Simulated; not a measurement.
# BYbRh3, PBE: a self-consistent calculation at fixed positions

Program: an electronic-structure code (development build), plane waves with its own PAW datasets. The cell matches entry 1511320 of the Crystallography Open Database, at 0.986 times its volume per atom.

## Input

Lengths are in Å, energies in eV and positions fractional. Keys for the starting density, mixing and convergence are left out.

```yaml
crystal:
  lattice:
    - [4.1208633, 0.0, 0.0]
    - [0.0, 4.1208633, 0.0]
    - [0.0, 0.0, 4.1208633]
  atoms:
    - { symbol: B, position: [0.5, 0.5, 0.5] }
    - { symbol: Yb, position: [0.0, 0.0, 0.0] }
    - { symbol: Rh, position: [0.0, 0.5, 0.5] }
    - { symbol: Rh, position: [0.5, 0.0, 0.5] }
    - { symbol: Rh, position: [0.5, 0.5, 0.0] }
kpoints:
  mp_grid: { grid: [5, 5, 5], shift: [0.0, 0.0, 0.0] }
magnetization:
  spin_polarized: true
scf:
  occupations: { method: gaussian, width: 0.1764 }
hamiltonian:
  pseudopotentials: { kind: paw }
  xc: pbe
basis:
  ecutwfc: 420
```

## Result

- Free energy: -33162.4236 eV per cell, -6632.4847 eV per atom (its zero depends on the PAW datasets)
- Energy extrapolated to zero smearing: -33162.3467 eV per cell
- Valence electrons: 78
- k-points at the start of the run: 10
- Spin: collinear
- Total spin moment of the cell: about 0.8 μB

Electrons near each atom are the smooth valence density's integral over a sphere (radii in Å: B 1.15, Yb 1.40, Rh 1.40). The spheres may overlap, only waves up to 11 Å⁻¹ are summed, and the values aren't ionic charges. The spin moments are the program's own, from other spheres that don't overlap.

| Atom | Electrons | Spin moment, μB |
|---|---|---|
| B 1 | 3.60 | 0.00 |
| Yb 2 | 22.21 | 0.56 |
| Rh 3 | 16.55 | 0.05 |
| Rh 4 | 16.55 | 0.05 |
| Rh 5 | 16.55 | 0.05 |

Long-wave Fourier components of the smooth valence density, as its integral over the cell times exp(-iG·r), in electrons:

| h k l | d, Å | Re | Im |
|---|---|---|---|
| 0 0 1 | 4.121 | 4.05 | 0.00 |
| 0 1 0 | 4.121 | 4.05 | 0.00 |
| 1 0 0 | 4.121 | 4.05 | 0.00 |
| 0 1 1 | 2.914 | 6.94 | 0.00 |
| 0 1 -1 | 2.914 | 6.94 | 0.00 |
| 1 0 1 | 2.914 | 6.94 | 0.00 |
| 1 0 -1 | 2.914 | 6.94 | 0.00 |
| 1 1 0 | 2.914 | 6.94 | 0.00 |
| 1 -1 0 | 2.914 | 6.94 | 0.00 |
| 1 1 1 | 2.379 | 38.3 | 0.00 |
| 1 1 -1 | 2.379 | 38.3 | 0.00 |
| 1 -1 1 | 2.379 | 38.3 | 0.00 |
| 1 -1 -1 | 2.379 | 38.3 | 0.00 |
| 0 0 2 | 2.060 | 33.6 | 0.00 |

This state isn't known to be the ground state.
